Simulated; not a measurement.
# H2Mn4Pt8Cu, PBE: a self-consistent calculation at fixed positions

Program: an electronic-structure code (development build), plane waves with its own PAW datasets. The cell is a crystal's, with a point defect. It was generated, and needn't be a real material.

## Input

Lengths are in Å, energies in eV and positions fractional. Keys for the starting density, mixing and convergence are left out.

```yaml
crystal:
  lattice:
    - [-0.006716, 4.985628, 4.732271]
    - [4.812742, -0.100161, 4.825716]
    - [4.779104, 5.045435, -0.066523]
  atoms:
    - { symbol: H, position: [0.118901, 0.123089, 0.132409] }
    - { symbol: H, position: [0.880849, 0.865038, 0.874714] }
    - { symbol: Mn, position: [0.508053, 0.481343, 0.507951] }
    - { symbol: Mn, position: [0.013109, 0.501525, 0.480343] }
    - { symbol: Mn, position: [0.495366, 0.502342, 0.014891] }
    - { symbol: Mn, position: [0.498668, 0.010591, 0.495875] }
    - { symbol: Pt, position: [0.260911, 0.263358, 0.270435] }
    - { symbol: Pt, position: [0.29077, 0.737826, 0.724255] }
    - { symbol: Pt, position: [0.266364, 0.272114, 0.706841] }
    - { symbol: Pt, position: [0.750818, 0.27621, 0.738516] }
    - { symbol: Pt, position: [0.703944, 0.258086, 0.280073] }
    - { symbol: Pt, position: [0.73887, 0.758702, 0.729068] }
    - { symbol: Pt, position: [0.229372, 0.707395, 0.290714] }
    - { symbol: Pt, position: [0.736741, 0.730007, 0.282077] }
    - { symbol: Cu, position: [0.976062, 0.96477, 0.072577] }
kpoints:
  mp_grid: { grid: [3, 3, 3], shift: [0.5, 0.0, 0.0] }
magnetization:
  spin_polarized: false
scf:
  occupations: { method: methfessel_paxton, width: 0.0111 }
  lower_state_search: "off"
hamiltonian:
  pseudopotentials: { kind: paw }
  xc: pbe
total_charge: 2
basis:
  ecutwfc: 420
```

## Result

- Free energy: -122454.0011 eV per cell, -8163.6001 eV per atom (its zero depends on the PAW datasets)
- Energy extrapolated to zero smearing: -122454.0010 eV per cell
- Valence electrons: 223
- k-points at the start of the run: 14
- Spin: not polarised

Electrons near each atom are the smooth valence density's integral over a sphere (radii in Å: H 0.66, Mn 1.40, Pt 1.40, Cu 1.40). The spheres may overlap, only waves up to 11 Å⁻¹ are summed, and the values aren't ionic charges.

| Atom | Electrons |
|---|---|
| H 1 | 0.49 |
| H 2 | 0.49 |
| Mn 3 | 15.86 |
| Mn 4 | 16.11 |
| Mn 5 | 15.16 |
| Mn 6 | 15.65 |
| Pt 7 | 17.05 |
| Pt 8 | 16.90 |
| Pt 9 | 17.04 |
| Pt 10 | 16.85 |
| Pt 11 | 17.20 |
| Pt 12 | 16.81 |
| Pt 13 | 17.26 |
| Pt 14 | 17.03 |
| Cu 15 | 18.80 |

Long-wave Fourier components of the smooth valence density, as its integral over the cell times exp(-iG·r), in electrons:

| h k l | d, Å | Re | Im |
|---|---|---|---|
| 0 1 0 | 5.729 | -21.6 | 1.48 |
| 0 0 1 | 5.677 | -31.4 | -9.91 |
| 1 0 0 | 5.588 | -19.4 | 1.76 |
| 1 1 1 | 5.580 | 54.2 | -3.07 |
| 1 0 1 | 5.064 | 16.5 | -4.10 |
| 1 1 0 | 4.810 | 14.7 | 15.6 |
| 0 1 1 | 4.799 | 17.3 | 1.91 |
| 0 1 -1 | 3.545 | 16.6 | 6.99 |
| 1 -1 0 | 3.497 | 18.2 | -1.30 |
| 1 1 2 | 3.469 | 9.82 | -10.6 |
| 2 1 1 | 3.432 | 12.4 | -2.11 |
| 1 2 1 | 3.407 | 11.6 | 0.72 |
| 1 0 -1 | 3.388 | 17.0 | 13.4 |
| 1 -1 1 | 3.060 | 27.9 | -5.16 |

This state isn't known to be the ground state.
